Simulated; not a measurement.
# RbVF4, HSE06: a self-consistent calculation at fixed positions

Program: an electronic-structure code (development build), plane waves with its own PAW datasets. The cell is a known structure type with other elements put in, at an estimated volume. It was generated, and needn't be a real material.

## Input

Lengths are in Å, energies in eV and positions fractional. Keys for the starting density, mixing and convergence are left out.

```yaml
crystal:
  lattice:
    - [3.82649607, 0.0, 0.0]
    - [0.0, 3.82649607, 0.0]
    - [0.0, 0.0, 6.72530956]
  atoms:
    - { symbol: Rb, position: [0.5, 0.5, 0.5] }
    - { symbol: V, position: [0.0, 0.0, 0.0], spin: 2.0 }
    - { symbol: F, position: [0.5, 0.0, 0.0] }
    - { symbol: F, position: [0.0, 0.5, 0.0] }
    - { symbol: F, position: [0.0, 0.0, 0.2737] }
    - { symbol: F, position: [0.0, 0.0, 0.7263] }
kpoints:
  mp_grid: { grid: [5, 5, 3], shift: [0, 0, 0] }
magnetization:
  spin_polarized: true
scf:
  occupations: { method: fermi_dirac }
hamiltonian:
  pseudopotentials: { kind: paw }
  xc: hse06
basis:
  ecutwfc: 420
```

## Result

- Free energy: -9421.0996 eV per cell, -1570.1833 eV per atom (its zero depends on the PAW datasets)
- Energy extrapolated to zero smearing: -9421.0996 eV per cell
- Valence electrons: 50
- k-points at the start of the run: 12
- Spin: collinear
- Total spin moment of the cell: about 2.0 μB

Electrons near each atom are the smooth valence density's integral over a sphere (radii in Å: Rb 1.40, V 1.40, F 0.96). The spheres may overlap, only waves up to 11 Å⁻¹ are summed, and the values aren't ionic charges. The spin moments are the program's own, from other spheres that don't overlap.

| Atom | Electrons | Spin moment, μB |
|---|---|---|
| Rb 1 | 7.44 | 0.00 |
| V 2 | 13.41 | 1.48 |
| F 3 | 6.83 | 0.03 |
| F 4 | 6.83 | 0.03 |
| F 5 | 6.78 | 0.01 |
| F 6 | 6.78 | 0.01 |

Long-wave Fourier components of the smooth valence density, as its integral over the cell times exp(-iG·r), in electrons:

| h k l | d, Å | Re | Im |
|---|---|---|---|
| 0 0 1 | 6.725 | 15.6 | 0.00 |
| 0 1 0 | 3.826 | 16.3 | 0.00 |
| 1 0 0 | 3.826 | 16.3 | 0.00 |
| 0 0 2 | 3.363 | 14.0 | 0.00 |
| 0 1 1 | 3.326 | 11.7 | 0.00 |
| 0 1 -1 | 3.326 | 11.7 | 0.00 |
| 1 0 1 | 3.326 | 11.7 | 0.00 |
| 1 0 -1 | 3.326 | 11.7 | 0.00 |
| 1 1 0 | 2.706 | 11.3 | 0.00 |
| 1 -1 0 | 2.706 | 11.2 | 0.00 |
| 0 1 2 | 2.526 | -5.55 | 0.00 |
| 0 1 -2 | 2.526 | -5.55 | 0.00 |
| 1 0 2 | 2.526 | -5.55 | 0.00 |
| 1 0 -2 | 2.526 | -5.55 | 0.00 |

This state isn't known to be the ground state. A hybrid can settle in a wrong state on a partly filled d or f shell, so these values are doubtful.
